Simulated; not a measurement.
# Ir4Dy2Si4, PBE: a self-consistent calculation at fixed positions

Program: an electronic-structure code (development build), plane waves with its own PAW datasets. The cell is a known structure type with other elements put in, at an estimated volume. It was generated, and needn't be a real material.

## Input

Lengths are in Å, energies in eV and positions fractional. Keys for the starting density, mixing and convergence are left out.

```yaml
crystal:
  lattice:
    - [4.12347494, 0.0, 0.0]
    - [0.0, 4.12347494, 0.0]
    - [0.0, 0.0, 9.84287155]
  atoms:
    - { symbol: Ir, position: [0.75, 0.25, 0.0], spin: 1.0 }
    - { symbol: Ir, position: [0.25, 0.75, 0.0], spin: -1.0 }
    - { symbol: Ir, position: [0.25, 0.25, 0.626], spin: 1.0 }
    - { symbol: Ir, position: [0.75, 0.75, 0.374], spin: -1.0 }
    - { symbol: Dy, position: [0.25, 0.25, 0.252], spin: 5.0 }
    - { symbol: Dy, position: [0.75, 0.75, 0.748], spin: -5.0 }
    - { symbol: Si, position: [0.75, 0.25, 0.5], spin: 0.0 }
    - { symbol: Si, position: [0.25, 0.75, 0.5], spin: 0.0 }
    - { symbol: Si, position: [0.25, 0.25, 0.867], spin: 0.0 }
    - { symbol: Si, position: [0.75, 0.75, 0.133], spin: 0.0 }
kpoints:
  mp_grid: { grid: [5, 5, 2], shift: [0.5, 0.5, 0.5] }
magnetization:
  spin_polarized: true
scf:
  occupations: { method: fermi_dirac }
hamiltonian:
  pseudopotentials: { kind: paw }
  xc: pbe
basis:
  ecutwfc: 420
```

## Result

- Free energy: -71505.5369 eV per cell, -7150.5537 eV per atom (its zero depends on the PAW datasets)
- Energy extrapolated to zero smearing: -71505.3326 eV per cell
- Valence electrons: 124
- k-points at the start of the run: 25 (the crystal's symmetry wasn't imposed)
- Spin: collinear
- Total spin moment of the cell: about 0.0 μB

Electrons near each atom are the smooth valence density's integral over a sphere (radii in Å: Ir 1.40, Dy 1.40, Si 1.40). The spheres may overlap, only waves up to 11 Å⁻¹ are summed, and the values aren't ionic charges. The spin moments are the program's own, from other spheres that don't overlap.

| Atom | Electrons | Spin moment, μB |
|---|---|---|
| Ir 1 | 16.19 | 0.00 |
| Ir 2 | 16.19 | 0.00 |
| Ir 3 | 16.42 | -0.01 |
| Ir 4 | 16.42 | 0.01 |
| Dy 5 | 17.79 | 4.73 |
| Dy 6 | 17.79 | -4.73 |
| Si 7 | 3.93 | 0.00 |
| Si 8 | 3.93 | 0.00 |
| Si 9 | 4.03 | 0.00 |
| Si 10 | 4.03 | 0.00 |

Long-wave Fourier components of the smooth valence density, as its integral over the cell times exp(-iG·r), in electrons:

| h k l | d, Å | Re | Im |
|---|---|---|---|
| 0 0 1 | 9.843 | 6.75 | 0.00 |
| 0 0 2 | 4.921 | -0.96 | 0.00 |
| 0 1 1 | 3.803 | -9.17 | 0.00 |
| 0 1 -1 | 3.803 | 9.17 | 0.00 |
| 1 0 1 | 3.803 | -9.17 | 0.00 |
| 1 0 -1 | 3.803 | 9.17 | 0.00 |
| 0 0 3 | 3.281 | 33.4 | 0.00 |
| 0 1 2 | 3.161 | -17.9 | 0.00 |
| 0 1 -2 | 3.161 | 17.9 | 0.00 |
| 1 0 2 | 3.161 | -17.9 | 0.00 |
| 1 0 -2 | 3.161 | 17.9 | 0.00 |
| 1 1 0 | 2.916 | -24.6 | 0.00 |
| 1 -1 0 | 2.916 | 24.6 | 0.00 |
| 1 1 1 | 2.796 | 28.9 | 0.00 |

This state isn't known to be the ground state. An open f shell has many self-consistent states, and a run often ends in a higher one.
